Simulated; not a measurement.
# Bi5La2, PBE: a self-consistent calculation at fixed positions

Program: an electronic-structure code (development build), plane waves with its own PAW datasets. The cell is a crystal's, with a point defect. It was generated, and needn't be a real material.

## Input

Lengths are in Å, energies in eV and positions fractional. Keys for the starting density, mixing and convergence are left out.

```yaml
crystal:
  lattice:
    - [9.491412, 0.002702, -0.010135]
    - [0.001351, 4.743221, 0.017234]
    - [-0.005067, 0.017234, 4.784286]
  atoms:
    - { symbol: Bi, position: [0.011446, 0.578323, 0.47731] }
    - { symbol: Bi, position: [0.501818, 0.444207, 0.470668] }
    - { symbol: Bi, position: [0.261692, 0.015319, 0.601845] }
    - { symbol: Bi, position: [0.740332, 0.000244, 0.543388] }
    - { symbol: Bi, position: [0.747689, 0.53363, 0.97306] }
    - { symbol: La, position: [0.998304, 0.99446, 0.9713] }
    - { symbol: La, position: [0.475228, 0.94241, 0.992001] }
kpoints:
  mp_grid: { grid: [2, 4, 4], shift: [0.0, 0.0, 0.0] }
magnetization:
  spin_polarized: false
scf:
  occupations: { method: fermi_dirac }
  lower_state_search: "off"
hamiltonian:
  pseudopotentials: { kind: paw }
  xc: pbe
basis:
  ecutwfc: 420
```

## Result

- Free energy: -74484.5119 eV per cell, -10640.6446 eV per atom (its zero depends on the PAW datasets)
- Energy extrapolated to zero smearing: -74484.4457 eV per cell
- Valence electrons: 97
- k-points at the start of the run: 20
- Spin: not polarised

Electrons near each atom are the smooth valence density's integral over a sphere (radii in Å: Bi 1.40, La 1.40). The spheres may overlap, only waves up to 11 Å⁻¹ are summed, and the values aren't ionic charges.

| Atom | Electrons |
|---|---|
| Bi 1 | 12.94 |
| Bi 2 | 12.94 |
| Bi 3 | 13.05 |
| Bi 4 | 12.95 |
| Bi 5 | 12.94 |
| La 6 | 8.32 |
| La 7 | 8.35 |

Long-wave Fourier components of the smooth valence density, as its integral over the cell times exp(-iG·r), in electrons:

| h k l | d, Å | Re | Im |
|---|---|---|---|
| 1 0 0 | 9.491 | -1.97 | 11.6 |
| 0 0 1 | 4.784 | -17.3 | 9.73 |
| 2 0 0 | 4.746 | 2.49 | 0.40 |
| 0 1 0 | 4.743 | 4.48 | 5.49 |
| 1 0 -1 | 4.276 | -0.67 | 7.96 |
| 1 0 1 | 4.269 | 2.70 | 9.16 |
| 1 1 0 | 4.244 | -2.66 | -3.90 |
| 1 -1 0 | 4.242 | 2.34 | -17.3 |
| 0 1 1 | 3.381 | 0.95 | 13.3 |
| 2 0 -1 | 3.373 | -0.65 | 13.6 |
| 2 0 1 | 3.366 | -2.25 | -8.06 |
| 0 1 -1 | 3.356 | 0.68 | -6.69 |
| 2 1 0 | 3.356 | -15.7 | 5.24 |
| 2 -1 0 | 3.354 | -16.2 | 1.33 |

This state isn't known to be the ground state.
